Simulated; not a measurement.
# Pr5As4Pt3B, r2SCAN: a self-consistent calculation at fixed positions

Program: an electronic-structure code (development build), plane waves with its own PAW datasets. The cell is a stack of two films. It was generated, and needn't be a real material.

## Input

Lengths are in Å, energies in eV and positions fractional. Keys for the starting density, mixing and convergence are left out.

```yaml
crystal:
  lattice:
    - [4.198651, -0.062172, -0.043112]
    - [0.062172, -4.095014, -0.074949]
    - [-0.18914, 0.328818, 18.263503]
  atoms:
    - { symbol: Pr, position: [0.531746, 0.355668, 0.082484] }
    - { symbol: Pr, position: [0.028348, 0.873455, 0.261499] }
    - { symbol: Pr, position: [0.497133, 0.372552, 0.43887] }
    - { symbol: Pr, position: [0.986804, 0.842001, 0.610545] }
    - { symbol: As, position: [0.998488, 0.846081, 0.093468] }
    - { symbol: As, position: [0.481889, 0.354172, 0.270186] }
    - { symbol: As, position: [0.010198, 0.874115, 0.433928] }
    - { symbol: As, position: [0.492586, 0.331901, 0.609106] }
    - { symbol: Pt, position: [0.726616, 0.043768, 0.948101] }
    - { symbol: Pt, position: [0.234727, 0.561036, 0.948848] }
    - { symbol: B, position: [0.747255, 0.575196, 0.724504] }
    - { symbol: Pr, position: [0.203385, 0.053466, 0.812023] }
    - { symbol: Pt, position: [0.73917, 0.609932, 0.845169] }
kpoints:
  mp_grid: { grid: [4, 5, 1], shift: [0.0, 0.0, 0.0] }
magnetization:
  spin_polarized: false
scf:
  occupations: { method: fermi_dirac }
  lower_state_search: standard
hamiltonian:
  pseudopotentials: { kind: paw }
  xc: r2scan
basis:
  ecutwfc: 500
```

## Result

- Free energy: -91975.3622 eV per cell, -7075.0279 eV per atom (its zero depends on the PAW datasets)
- Energy extrapolated to zero smearing: -91974.5855 eV per cell
- Valence electrons: 182
- k-points at the start of the run: 11
- Spin: not polarised

Electrons near each atom are the smooth valence density's integral over a sphere (radii in Å: Pr 1.40, As 1.40, Pt 1.40, B 1.15). The spheres may overlap, only waves up to 11 Å⁻¹ are summed, and the values aren't ionic charges.

| Atom | Electrons |
|---|---|
| Pr 1 | 10.44 |
| Pr 2 | 10.38 |
| Pr 3 | 10.38 |
| Pr 4 | 10.42 |
| As 5 | 14.21 |
| As 6 | 14.26 |
| As 7 | 14.24 |
| As 8 | 14.19 |
| Pt 9 | 16.96 |
| Pt 10 | 16.90 |
| B 11 | 2.39 |
| Pr 12 | 10.38 |
| Pt 13 | 17.18 |

Long-wave Fourier components of the smooth valence density, as its integral over the cell times exp(-iG·r), in electrons:

| h k l | d, Å | Re | Im |
|---|---|---|---|
| 0 0 1 | 18.252 | 22.0 | 5.51 |
| 0 0 2 | 9.126 | 19.0 | 18.9 |
| 0 0 3 | 6.084 | 1.88 | 21.2 |
| 0 0 4 | 4.563 | -15.1 | -1.36 |
| 1 0 0 | 4.197 | 0.76 | 6.06 |
| 1 0 -1 | 4.108 | 12.0 | 8.79 |
| 0 1 0 | 4.092 | -2.79 | 7.18 |
| 1 0 1 | 4.072 | -5.20 | 4.80 |
| 0 1 -1 | 4.024 | 2.09 | 14.2 |
| 0 1 1 | 3.962 | -5.51 | 3.74 |
| 1 0 -2 | 3.842 | 8.44 | -0.34 |
| 0 1 -2 | 3.785 | 11.4 | 6.82 |
| 1 0 2 | 3.784 | 0.69 | 2.50 |
| 0 1 2 | 3.685 | -3.12 | 1.69 |

This state isn't known to be the ground state.
